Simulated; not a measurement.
# Hf2Te2Ge2, r2SCAN: a self-consistent calculation at fixed positions

Program: an electronic-structure code (development build), plane waves with its own PAW datasets. The cell is strained, with displaced atoms. It was generated, and needn't be a real material.

## Input

Lengths are in Å, energies in eV and positions fractional. Keys for the starting density, mixing and convergence are left out.

```yaml
crystal:
  lattice:
    - [4.080878, -0.061192, 0.019551]
    - [-0.061192, 3.84481, -0.030069]
    - [0.042942, -0.066042, 8.380715]
  atoms:
    - { symbol: Hf, position: [0.97605, 0.504251, 0.23019] }
    - { symbol: Hf, position: [0.499193, 0.040424, 0.743989] }
    - { symbol: Te, position: [0.032734, 0.453006, 0.620359] }
    - { symbol: Te, position: [0.450666, 0.035327, 0.365114] }
    - { symbol: Ge, position: [0.957784, 0.012721, 0.016181] }
    - { symbol: Ge, position: [0.516528, 0.518393, 0.994891] }
kpoints:
  mp_grid: { grid: [5, 5, 2], shift: [0.5, 0.0, 0.5] }
magnetization:
  spin_polarized: false
scf:
  occupations: { method: fermi_dirac, width: 0.1225 }
  lower_state_search: "off"
hamiltonian:
  pseudopotentials: { kind: paw }
  xc: r2scan
basis:
  ecutwfc: 500
```

## Result

- Free energy: -54064.8370 eV per cell, -9010.8062 eV per atom (its zero depends on the PAW datasets)
- Energy extrapolated to zero smearing: -54064.8117 eV per cell
- Valence electrons: 112
- k-points at the start of the run: 25
- Spin: not polarised

Electrons near each atom are the smooth valence density's integral over a sphere (radii in Å: Hf 1.40, Te 1.40, Ge 1.40). The spheres may overlap, only waves up to 11 Å⁻¹ are summed, and the values aren't ionic charges.

| Atom | Electrons |
|---|---|
| Hf 1 | 24.02 |
| Hf 2 | 23.90 |
| Te 3 | 14.31 |
| Te 4 | 14.25 |
| Ge 5 | 13.16 |
| Ge 6 | 13.10 |

Long-wave Fourier components of the smooth valence density, as its integral over the cell times exp(-iG·r), in electrons:

| h k l | d, Å | Re | Im |
|---|---|---|---|
| 0 0 1 | 8.380 | 8.01 | -1.69 |
| 0 0 2 | 4.190 | -18.9 | -8.28 |
| 1 0 0 | 4.079 | -0.21 | 1.10 |
| 0 1 0 | 3.843 | -0.42 | -9.91 |
| 1 0 1 | 3.682 | 4.18 | -16.6 |
| 1 0 -1 | 3.654 | -0.40 | 32.8 |
| 0 1 -1 | 3.514 | -8.11 | -16.7 |
| 0 1 1 | 3.473 | 2.99 | 25.4 |
| 1 0 2 | 2.937 | 3.81 | -21.9 |
| 1 0 -2 | 2.909 | -0.17 | 24.3 |
| 0 1 -2 | 2.854 | -0.55 | -13.5 |
| 1 -1 0 | 2.841 | -30.0 | -4.21 |
| 0 1 2 | 2.811 | -2.72 | 21.7 |
| 0 0 3 | 2.793 | 26.6 | -1.16 |

This state isn't known to be the ground state.
